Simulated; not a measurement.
# CdTi, PBE with spin-orbit coupling: a self-consistent calculation at fixed positions

Program: an electronic-structure code (development build), plane waves with its own PAW datasets. The cell is a known structure type with other elements put in, at an estimated volume. It was generated, and needn't be a real material.

## Input

Lengths are in Å, energies in eV and positions fractional. Keys for the starting density, mixing and convergence are left out.

```yaml
crystal:
  lattice:
    - [3.081695, 0.0, 0.0]
    - [0.0, 3.081695, 0.0]
    - [0.0, 0.0, 3.695876]
  atoms:
    - { symbol: Cd, position: [0.0, 0.0, 0.0] }
    - { symbol: Ti, position: [0.5, 0.5, 0.5], spin: 1, spin_axis: [0.0, 0.0, 1.0] }
kpoints:
  mp_grid: { grid: [6, 6, 5], shift: [0.0, 0.0, 0.5] }
magnetization:
  noncollinear: true
  spin_orbit: true
scf:
  occupations: { method: fermi_dirac, width: 0.094 }
hamiltonian:
  pseudopotentials: { kind: paw_fr }
  xc: pbe
basis:
  ecutwfc: 420
```

## Result

- Free energy: -10756.7093 eV per cell, -5378.3546 eV per atom (its zero depends on the PAW datasets)
- Energy extrapolated to zero smearing: -10756.6739 eV per cell
- Valence electrons: 32
- k-points at the start of the run: 30
- Spin: spinor wavefunctions
- Total spin moment of the cell: about (0.0, 0.0, 0.1) μB

Electrons near each atom are the smooth valence density's integral over a sphere (radii in Å: Cd 1.40, Ti 1.40). The spheres may overlap, only waves up to 11 Å⁻¹ are summed, and the values aren't ionic charges. The spin moments are the program's own, under a smooth weight round each atom that overlaps its neighbours', so an atom can show some of a neighbour's spin and they needn't add up to the total.

| Atom | Electrons | Spin moment (x, y, z), μB |
|---|---|---|
| Cd 1 | 19.08 | 0.00, 0.00, 0.00 |
| Ti 2 | 10.82 | 0.00, 0.00, 0.08 |

Long-wave Fourier components of the smooth valence density, as its integral over the cell times exp(-iG·r), in electrons:

| h k l | d, Å | Re | Im |
|---|---|---|---|
| 0 0 1 | 3.696 | 6.75 | 0.00 |
| 0 1 0 | 3.082 | 6.31 | 0.00 |
| 1 0 0 | 3.082 | 6.31 | 0.00 |
| 0 1 1 | 2.367 | 16.9 | 0.00 |
| 0 1 -1 | 2.367 | 16.9 | 0.00 |
| 1 0 1 | 2.367 | 16.9 | 0.00 |
| 1 0 -1 | 2.367 | 16.9 | 0.00 |
| 1 1 0 | 2.179 | 15.5 | 0.00 |
| 1 -1 0 | 2.179 | 15.5 | 0.00 |
| 1 1 1 | 1.877 | 3.97 | 0.00 |
| 1 1 -1 | 1.877 | 3.97 | 0.00 |
| 1 -1 1 | 1.877 | 3.97 | 0.00 |
| 1 -1 -1 | 1.877 | 3.97 | 0.00 |
| 0 0 2 | 1.848 | 12.7 | 0.00 |

This state isn't known to be the ground state.
